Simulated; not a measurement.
# La2Br2, LDA with spin-orbit coupling: a self-consistent calculation at fixed positions

Program: an electronic-structure code (development build), plane waves with its own PAW datasets. The cell is a known structure type with other elements put in, at an estimated volume. It was generated, and needn't be a real material.

## Input

Lengths are in Å, energies in eV and positions fractional. Keys for the starting density, mixing and convergence are left out.

```yaml
crystal:
  lattice:
    - [4.252771, 0.0, 0.0]
    - [-2.126385, 3.683012, 0.0]
    - [-2.126385, 1.227671, 9.535376]
  atoms:
    - { symbol: La, position: [0.22101, 0.77899, 0.66303] }
    - { symbol: La, position: [0.77899, 0.22101, 0.33697] }
    - { symbol: Br, position: [0.3843, 0.6157, 0.1529] }
    - { symbol: Br, position: [0.6157, 0.3843, 0.8471] }
kpoints:
  mp_grid: { grid: [5, 5, 2], shift: [0.0, 0.0, 0.5] }
magnetization:
  noncollinear: true
  spin_orbit: true
scf:
  occupations: { method: methfessel_paxton, width: 0.1513 }
hamiltonian:
  pseudopotentials: { kind: paw_fr }
  xc: lda
basis:
  ecutwfc: 420
```

## Result

- Free energy: -17555.2928 eV per cell, -4388.8232 eV per atom (its zero depends on the PAW datasets)
- Energy extrapolated to zero smearing: -17555.2896 eV per cell
- Valence electrons: 36
- k-points at the start of the run: 15
- Spin: spinor wavefunctions, with every site's spin moment under 0.01 μB

Electrons near each atom are the smooth valence density's integral over a sphere (radii in Å: La 1.40, Br 1.40). The spheres may overlap, only waves up to 11 Å⁻¹ are summed, and the values aren't ionic charges.

| Atom | Electrons |
|---|---|
| La 1 | 8.15 |
| La 2 | 8.15 |
| Br 3 | 6.10 |
| Br 4 | 6.10 |

Long-wave Fourier components of the smooth valence density, as its integral over the cell times exp(-iG·r), in electrons:

| h k l | d, Å | Re | Im |
|---|---|---|---|
| 0 0 1 | 9.535 | -2.81 | 0.00 |
| 0 0 2 | 4.768 | -9.60 | 0.00 |
| 1 0 0 | 3.653 | -3.87 | 0.00 |
| 0 1 0 | 3.653 | -3.87 | 0.00 |
| 1 -1 -1 | 3.653 | -3.87 | 0.00 |
| 1 0 -1 | 3.567 | -8.61 | 0.00 |
| 1 -1 0 | 3.567 | -8.61 | 0.00 |
| 0 1 1 | 3.567 | -8.61 | 0.00 |
| 1 0 1 | 3.274 | 0.35 | 0.00 |
| 0 1 -1 | 3.274 | 0.35 | 0.00 |
| 1 -1 -2 | 3.274 | 0.35 | 0.00 |
| 0 0 3 | 3.179 | 2.60 | 0.00 |
| 0 1 2 | 3.097 | 11.9 | 0.00 |
| 1 0 -2 | 3.097 | 11.9 | 0.00 |

A later search on this cell and these settings reached a lower state, so the state above isn't the ground state.
